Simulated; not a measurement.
# Sn4Ti4, PBE: a self-consistent calculation at fixed positions

Program: an electronic-structure code (development build), plane waves with its own PAW datasets. The cell is a known structure type with other elements put in, then strained and with its atoms displaced. It was generated, and needn't be a real material.

## Input

Lengths are in Å, energies in eV and positions fractional. Keys for the starting density, mixing and convergence are left out.

```yaml
crystal:
  lattice:
    - [1.952545, 3.340017, -0.057997]
    - [-1.798626, 3.251152, -0.066539]
    - [0.028786, -0.242298, 13.016888]
  atoms:
    - { symbol: Sn, position: [0.993593, 0.996856, 0.00089] }
    - { symbol: Sn, position: [0.009106, 0.974798, 0.505206] }
    - { symbol: Sn, position: [0.33721, 0.32254, 0.747381] }
    - { symbol: Sn, position: [0.674259, 0.666989, 0.2494] }
    - { symbol: Ti, position: [0.316462, 0.345306, 0.124539], spin: 1, spin_axis: [0.09991, 0.79809, 0.59419] }
    - { symbol: Ti, position: [0.663841, 0.65533, 0.622011], spin: 1, spin_axis: [0.12912, 0.56802, 0.81282] }
    - { symbol: Ti, position: [0.331099, 0.340805, 0.374919], spin: 1, spin_axis: [-0.15345, 0.2058, 0.96649] }
    - { symbol: Ti, position: [0.670454, 0.658918, 0.871836], spin: 1, spin_axis: [-0.24588, -0.36994, 0.89593] }
kpoints:
  mp_grid: { grid: [5, 6, 2], shift: [0.5, 0.0, 0.5] }
magnetization:
  noncollinear: true
  spin_orbit: false
scf:
  occupations: { method: fermi_dirac }
hamiltonian:
  pseudopotentials: { kind: paw }
  xc: pbe
basis:
  ecutwfc: 420
```

## Result

- Free energy: -34095.5731 eV per cell, -4261.9466 eV per atom (its zero depends on the PAW datasets)
- Energy extrapolated to zero smearing: -34095.5035 eV per cell
- Valence electrons: 104
- k-points at the start of the run: 60
- Spin: spinor wavefunctions, with every site's spin moment under 0.01 μB

Electrons near each atom are the smooth valence density's integral over a sphere (radii in Å: Sn 1.40, Ti 1.40). The spheres may overlap, only waves up to 11 Å⁻¹ are summed, and the values aren't ionic charges.

| Atom | Electrons |
|---|---|
| Sn 1 | 12.59 |
| Sn 2 | 12.63 |
| Sn 3 | 12.59 |
| Sn 4 | 12.58 |
| Ti 5 | 10.96 |
| Ti 6 | 11.02 |
| Ti 7 | 10.92 |
| Ti 8 | 10.92 |

Long-wave Fourier components of the smooth valence density, as its integral over the cell times exp(-iG·r), in electrons:

| h k l | d, Å | Re | Im |
|---|---|---|---|
| 0 0 1 | 13.010 | -0.46 | 0.39 |
| 0 0 2 | 6.505 | -0.05 | -1.44 |
| 0 0 3 | 4.337 | -0.24 | 0.78 |
| 1 0 0 | 3.325 | -5.82 | -0.24 |
| 1 1 0 | 3.291 | -6.78 | 1.04 |
| 0 0 4 | 3.252 | 4.14 | -1.94 |
| 1 0 -1 | 3.232 | 4.90 | 1.56 |
| 1 1 -1 | 3.220 | -4.98 | -1.11 |
| 1 0 1 | 3.211 | -3.22 | -0.20 |
| 0 1 0 | 3.193 | -7.84 | 1.29 |
| 1 1 1 | 3.162 | 4.03 | 0.50 |
| 0 1 -1 | 3.118 | 3.07 | -1.80 |
| 0 1 1 | 3.084 | -2.58 | -0.34 |
| 1 1 -2 | 2.982 | 25.3 | 1.77 |

This state isn't known to be the ground state.
